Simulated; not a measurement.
# MnS, a composed functional: a self-consistent calculation at fixed positions

Program: an electronic-structure code (development build), plane waves with its own PAW datasets. The cell is strained, with displaced atoms. It was generated, and needn't be a real material.

## Input

Lengths are in Å, energies in eV and positions fractional. Keys for the starting density, mixing and convergence are left out.

```yaml
crystal:
  lattice:
    - [0.106929, 2.803846, 2.755379]
    - [2.716921, -0.027384, 2.889691]
    - [2.700414, 2.921652, -0.010877]
  atoms:
    - { symbol: Mn, position: [0.021253, 0.984822, 0.969827], spin: 4.5 }
    - { symbol: S, position: [0.229949, 0.254961, 0.284506], spin: 0.0 }
kpoints:
  mp_grid: { grid: [6, 6, 6], shift: [0, 0, 0] }
magnetization:
  spin_polarized: true
scf:
  occupations: { method: fermi_dirac }
hamiltonian:
  pseudopotentials: { kind: paw }
  xc:
    exchange: hjs_pbesol
    correlation: pbesol
    exx: { coeff: 0.198, omega: 0.172 }
basis:
  ecutwfc: 420
```

## Result

- Free energy: -4765.9503 eV per cell, -2382.9752 eV per atom (its zero depends on the PAW datasets)
- Energy extrapolated to zero smearing: -4765.9503 eV per cell
- Valence electrons: 21
- k-points at the start of the run: 112
- Spin: collinear
- Total spin moment of the cell: about 5.0 μB

Electrons near each atom are the smooth valence density's integral over a sphere (radii in Å: Mn 1.40, S 1.32). The spheres may overlap, only waves up to 11 Å⁻¹ are summed, and the values aren't ionic charges. The spin moments are the program's own, from other spheres that don't overlap.

| Atom | Electrons | Spin moment, μB |
|---|---|---|
| Mn 1 | 14.11 | 4.18 |
| S 2 | 5.53 | 0.08 |

Long-wave Fourier components of the smooth valence density, as its integral over the cell times exp(-iG·r), in electrons:

| h k l | d, Å | Re | Im |
|---|---|---|---|
| 0 1 0 | 3.276 | 10.7 | -2.08 |
| 0 0 1 | 3.247 | 9.87 | -0.96 |
| 1 1 1 | 3.243 | 11.0 | 4.65 |
| 1 0 0 | 3.075 | 10.7 | -4.16 |
| 1 0 1 | 2.872 | 7.58 | 0.81 |
| 1 1 0 | 2.823 | 7.57 | -0.60 |
| 0 1 1 | 2.652 | 7.18 | 3.20 |
| 0 1 -1 | 2.068 | 8.65 | -0.57 |
| 1 1 2 | 1.983 | 7.78 | 2.28 |
| 1 2 1 | 1.979 | 8.03 | 1.73 |
| 2 1 1 | 1.963 | 8.17 | 0.13 |
| 1 -1 0 | 1.916 | 7.69 | -1.57 |
| 1 0 -1 | 1.890 | 7.29 | -2.10 |
| 1 0 2 | 1.751 | 6.42 | 1.85 |

This state isn't known to be the ground state.
